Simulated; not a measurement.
# V2I2Cl6N2, r2SCAN: a self-consistent calculation at fixed positions

Program: an electronic-structure code (development build), plane waves with its own PAW datasets. The cell is disordered. It was generated, and needn't be a real material.

## Input

Lengths are in Å, energies in eV and positions fractional. Keys for the starting density, mixing and convergence are left out.

```yaml
crystal:
  lattice:
    - [7.295655, -0.823598, 1.284633]
    - [-0.581089, 6.745274, -0.373495]
    - [-0.172258, -0.374288, 6.99744]
  atoms:
    - { symbol: V, position: [0.587267, 0.586142, 0.078985] }
    - { symbol: V, position: [0.769445, 0.112573, 0.241684] }
    - { symbol: I, position: [0.16023, 0.618329, 0.92784] }
    - { symbol: I, position: [0.92923, 0.643829, 0.392446] }
    - { symbol: Cl, position: [0.084275, 0.098605, 0.541826] }
    - { symbol: Cl, position: [0.467226, 0.237631, 0.600889] }
    - { symbol: Cl, position: [0.299865, 0.542525, 0.480907] }
    - { symbol: Cl, position: [0.826603, 0.347072, 0.732246] }
    - { symbol: Cl, position: [0.597339, 0.784548, 0.669903] }
    - { symbol: Cl, position: [0.446786, 0.05936, 0.961492] }
    - { symbol: "N", position: [0.05894, 0.012326, 0.90781] }
    - { symbol: "N", position: [0.188819, 0.221597, 0.18698] }
kpoints:
  mp_grid: { grid: [3, 3, 3], shift: [0.0, 0.5, 0.5] }
magnetization:
  spin_polarized: false
scf:
  occupations: { method: cold, width: 0.0111 }
  lower_state_search: "off"
hamiltonian:
  pseudopotentials: { kind: paw }
  xc: r2scan
basis:
  ecutwfc: 500
```

## Result

- Free energy: -28140.1727 eV per cell, -2345.0144 eV per atom (its zero depends on the PAW datasets)
- Energy extrapolated to zero smearing: -28140.1722 eV per cell
- Valence electrons: 112
- k-points at the start of the run: 14
- Spin: not polarised

Electrons near each atom are the smooth valence density's integral over a sphere (radii in Å: V 1.40, I 1.40, Cl 1.28, N 1.02). The spheres may overlap, only waves up to 11 Å⁻¹ are summed, and the values aren't ionic charges.

| Atom | Electrons |
|---|---|
| V 1 | 11.20 |
| V 2 | 11.18 |
| I 3 | 14.82 |
| I 4 | 14.82 |
| Cl 5 | 5.96 |
| Cl 6 | 5.99 |
| Cl 7 | 6.02 |
| Cl 8 | 6.03 |
| Cl 9 | 6.03 |
| Cl 10 | 5.98 |
| N 11 | 4.06 |
| N 12 | 4.05 |

Long-wave Fourier components of the smooth valence density, as its integral over the cell times exp(-iG·r), in electrons:

| h k l | d, Å | Re | Im |
|---|---|---|---|
| 1 0 0 | 7.230 | 8.77 | 1.87 |
| 0 0 1 | 6.905 | 3.33 | -3.86 |
| 0 1 0 | 6.619 | -12.8 | 6.20 |
| 1 -1 0 | 5.423 | -4.52 | -0.20 |
| 1 0 1 | 5.372 | 3.96 | -13.1 |
| 0 1 -1 | 4.974 | 0.06 | 4.36 |
| 1 0 -1 | 4.686 | -20.3 | -2.18 |
| 1 -1 1 | 4.655 | -4.65 | -1.31 |
| 0 1 1 | 4.604 | -1.50 | 4.26 |
| 1 1 0 | 4.476 | -0.16 | 9.17 |
| 1 -1 -1 | 3.959 | -5.92 | 12.3 |
| 1 1 1 | 3.812 | 14.9 | -2.72 |
| 1 1 -1 | 3.703 | 4.62 | -4.71 |
| 2 0 0 | 3.615 | 2.62 | -9.60 |

This state isn't known to be the ground state.
